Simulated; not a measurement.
# Bi3Ba2, r2SCAN: a self-consistent calculation at fixed positions

Program: an electronic-structure code (development build), plane waves with its own PAW datasets. The cell matches entry 4311686 of the Crystallography Open Database, at 1.035 times its volume per atom.

## Input

Lengths are in Å, energies in eV and positions fractional. Keys for the starting density, mixing and convergence are left out.

```yaml
crystal:
  lattice:
    - [-2.437308, 4.040936, 5.04902]
    - [4.874616, 0.0, 0.0]
    - [2.437308, 4.040936, -5.04902]
  atoms:
    - { symbol: Bi, position: [0.0, 0.0, 0.0] }
    - { symbol: Bi, position: [0.7032, 0.5, 0.7032] }
    - { symbol: Bi, position: [0.2968, 0.5, 0.2968] }
    - { symbol: Ba, position: [0.7245, 0.2245, 0.2755] }
    - { symbol: Ba, position: [0.2755, 0.7755, 0.7245] }
kpoints:
  mp_grid: { grid: [3, 4, 3], shift: [0.0, 0.5, 0.0] }
magnetization:
  spin_polarized: false
scf:
  occupations: { method: fermi_dirac, width: 0.0285 }
  lower_state_search: "off"
hamiltonian:
  pseudopotentials: { kind: paw }
  xc: r2scan
basis:
  ecutwfc: 500
```

## Result

- Free energy: -49166.7758 eV per cell, -9833.3552 eV per atom (its zero depends on the PAW datasets)
- Energy extrapolated to zero smearing: -49166.7695 eV per cell
- Valence electrons: 65
- k-points at the start of the run: 12
- Spin: not polarised

Electrons near each atom are the smooth valence density's integral over a sphere (radii in Å: Bi 1.40, Ba 1.40). The spheres may overlap, only waves up to 11 Å⁻¹ are summed, and the values aren't ionic charges.

| Atom | Electrons |
|---|---|
| Bi 1 | 12.80 |
| Bi 2 | 12.90 |
| Bi 3 | 12.90 |
| Ba 4 | 7.34 |
| Ba 5 | 7.34 |

Long-wave Fourier components of the smooth valence density, as its integral over the cell times exp(-iG·r), in electrons:

| h k l | d, Å | Re | Im |
|---|---|---|---|
| 0 0 1 | 6.310 | 2.98 | 0.00 |
| 1 0 0 | 6.310 | 2.98 | 0.00 |
| 1 0 -1 | 5.049 | 22.9 | 0.00 |
| 0 1 0 | 4.390 | -9.15 | 0.00 |
| 1 -1 -1 | 4.390 | -9.15 | 0.00 |
| 0 1 1 | 4.174 | 5.97 | 0.00 |
| 1 -1 0 | 4.174 | 5.97 | 0.00 |
| 1 0 1 | 4.041 | 3.47 | 0.00 |
| 0 1 -1 | 3.217 | 20.6 | 0.00 |
| 1 1 0 | 3.217 | 20.6 | 0.00 |
| 1 -1 -2 | 3.217 | 20.6 | 0.00 |
| 2 -1 -1 | 3.217 | 20.6 | 0.00 |
| 0 0 2 | 3.155 | -12.7 | 0.00 |
| 2 0 0 | 3.155 | -12.7 | 0.00 |

This state isn't known to be the ground state.
